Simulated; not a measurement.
# Rb4P6, r2SCAN: a self-consistent calculation at fixed positions

Program: an electronic-structure code (development build), plane waves with its own PAW datasets. The cell is a slab in vacuum. It was generated, and needn't be a real material.

## Input

Lengths are in Å, energies in eV and positions fractional. Keys for the starting density, mixing and convergence are left out.

```yaml
crystal:
  lattice:
    - [6.000669, 0.0, 0.0]
    - [0.528329, 6.459174, 0.0]
    - [0.0, 0.0, 23.43047427]
  atoms:
    - { symbol: Rb, position: [0.098262, 0.132207, 0.57849289] }
    - { symbol: Rb, position: [0.728982, 0.647033, 0.58049799] }
    - { symbol: Rb, position: [0.402585, 0.875563, 0.40955026] }
    - { symbol: Rb, position: [0.907732, 0.416922, 0.42610062] }
    - { symbol: P, position: [0.193558, 0.601524, 0.63722459] }
    - { symbol: P, position: [0.184073, 0.589522, 0.54319414] }
    - { symbol: P, position: [0.61306, 0.214061, 0.53779423] }
    - { symbol: P, position: [0.637793, 0.196071, 0.63014714] }
    - { symbol: P, position: [0.882485, 0.885537, 0.36277541] }
    - { symbol: P, position: [0.355221, 0.374663, 0.48702779] }
kpoints:
  mp_grid: { grid: [3, 3, 1], shift: [0.0, 0.0, 0.0] }
magnetization:
  spin_polarized: false
scf:
  occupations: { method: fermi_dirac, width: 0.0475 }
  lower_state_search: "off"
hamiltonian:
  pseudopotentials: { kind: paw }
  xc: r2scan
efield:
  axis: 3
  dipole_correction: true
  amplitude: -0.038
basis:
  ecutwfc: 500
```

## Result

- Free energy: -17665.1971 eV per cell, -1766.5197 eV per atom (its zero depends on the PAW datasets)
- Energy extrapolated to zero smearing: -17665.1413 eV per cell
- Valence electrons: 66
- k-points at the start of the run: 5
- Spin: not polarised

Electrons near each atom are the smooth valence density's integral over a sphere (radii in Å: Rb 1.40, P 1.39). The spheres may overlap, only waves up to 11 Å⁻¹ are summed, and the values aren't ionic charges.

| Atom | Electrons |
|---|---|
| Rb 1 | 7.54 |
| Rb 2 | 7.54 |
| Rb 3 | 7.47 |
| Rb 4 | 7.48 |
| P 5 | 4.24 |
| P 6 | 4.73 |
| P 7 | 4.71 |
| P 8 | 4.30 |
| P 9 | 4.02 |
| P 10 | 4.76 |

Long-wave Fourier components of the smooth valence density, as its integral over the cell times exp(-iG·r), in electrons:

| h k l | d, Å | Re | Im |
|---|---|---|---|
| 0 0 1 | 23.430 | -55.0 | 5.43 |
| 0 0 2 | 11.715 | 28.6 | -8.32 |
| 0 0 3 | 7.810 | -1.08 | 7.92 |
| 0 1 0 | 6.459 | -4.66 | -1.38 |
| 0 1 1 | 6.227 | 9.09 | -1.70 |
| 0 1 -1 | 6.227 | 1.03 | 6.48 |
| 1 0 0 | 5.981 | 3.18 | 0.75 |
| 0 0 4 | 5.858 | -15.9 | -5.59 |
| 1 0 1 | 5.795 | -1.18 | -0.53 |
| 1 0 -1 | 5.795 | -3.12 | 0.48 |
| 0 1 2 | 5.656 | -11.2 | 0.26 |
| 0 1 -2 | 5.656 | -0.41 | -9.45 |
| 1 0 2 | 5.327 | -0.67 | -1.83 |
| 1 0 -2 | 5.327 | 0.25 | -1.48 |

This state isn't known to be the ground state.
